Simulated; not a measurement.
# ZrK2Si2O6, r2SCAN: a self-consistent calculation at fixed positions

Program: an electronic-structure code (development build), plane waves with its own PAW datasets. The cell is a known structure type with other elements put in, then strained and with its atoms displaced. It was generated, and needn't be a real material.

## Input

Lengths are in Å, energies in eV and positions fractional. Keys for the starting density, mixing and convergence are left out.

```yaml
crystal:
  lattice:
    - [2.645885, 4.810315, -0.147743]
    - [-2.733412, 4.860849, 0.01728]
    - [-0.153225, -3.306976, 6.128438]
  atoms:
    - { symbol: Zr, position: [0.998024, 0.002785, 0.002422] }
    - { symbol: K, position: [0.203843, 0.209263, 0.625026] }
    - { symbol: K, position: [0.790139, 0.788232, 0.366744] }
    - { symbol: Si, position: [0.404382, 0.40557, 0.211097] }
    - { symbol: Si, position: [0.592644, 0.597131, 0.791206] }
    - { symbol: O, position: [0.251269, 0.259355, 0.207724] }
    - { symbol: O, position: [0.703818, 0.250227, 0.215266] }
    - { symbol: O, position: [0.255577, 0.705554, 0.216206] }
    - { symbol: O, position: [0.293415, 0.747029, 0.784973] }
    - { symbol: O, position: [0.742986, 0.749778, 0.78966] }
    - { symbol: O, position: [0.746381, 0.295032, 0.787263] }
kpoints:
  mp_grid: { grid: [4, 4, 3], shift: [0.0, 0.0, 0.0] }
magnetization:
  spin_polarized: false
scf:
  occupations: { method: tetrahedron }
  lower_state_search: "off"
hamiltonian:
  pseudopotentials: { kind: paw }
  xc: r2scan
basis:
  ecutwfc: 500
```

## Result

- Free energy: -11975.1152 eV per cell, -1088.6468 eV per atom (its zero depends on the PAW datasets)
- Valence electrons: 74
- k-points at the start of the run: 26
- Spin: not polarised

Electrons near each atom are the smooth valence density's integral over a sphere (radii in Å: Zr 1.40, K 1.40, Si 1.40, O 0.95). The spheres may overlap, only waves up to 11 Å⁻¹ are summed, and the values aren't ionic charges.

| Atom | Electrons |
|---|---|
| Zr 1 | 10.07 |
| K 2 | 7.86 |
| K 3 | 7.86 |
| Si 4 | 9.68 |
| Si 5 | 9.43 |
| O 6 | 6.02 |
| O 7 | 6.05 |
| O 8 | 6.04 |
| O 9 | 6.05 |
| O 10 | 5.98 |
| O 11 | 6.03 |

Long-wave Fourier components of the smooth valence density, as its integral over the cell times exp(-iG·r), in electrons:

| h k l | d, Å | Re | Im |
|---|---|---|---|
| 0 0 1 | 6.075 | 8.49 | -0.42 |
| 1 1 -1 | 4.705 | 3.78 | 0.10 |
| 0 1 0 | 4.628 | 4.57 | -0.06 |
| 1 0 0 | 4.441 | 4.57 | 0.11 |
| 1 0 -1 | 4.263 | 7.79 | 0.37 |
| 1 1 0 | 4.221 | 8.21 | -0.13 |
| 0 1 -1 | 4.134 | 7.95 | -0.19 |
| 1 1 -2 | 3.363 | -0.26 | -0.57 |
| 0 1 1 | 3.351 | 0.17 | 0.04 |
| 1 0 1 | 3.154 | -0.12 | 0.21 |
| 0 0 2 | 3.037 | -21.0 | -0.14 |
| 1 0 -2 | 2.967 | 24.5 | 0.06 |
| 1 1 1 | 2.872 | 23.0 | 0.35 |
| 0 1 -2 | 2.834 | 23.2 | -0.51 |

This state isn't known to be the ground state.
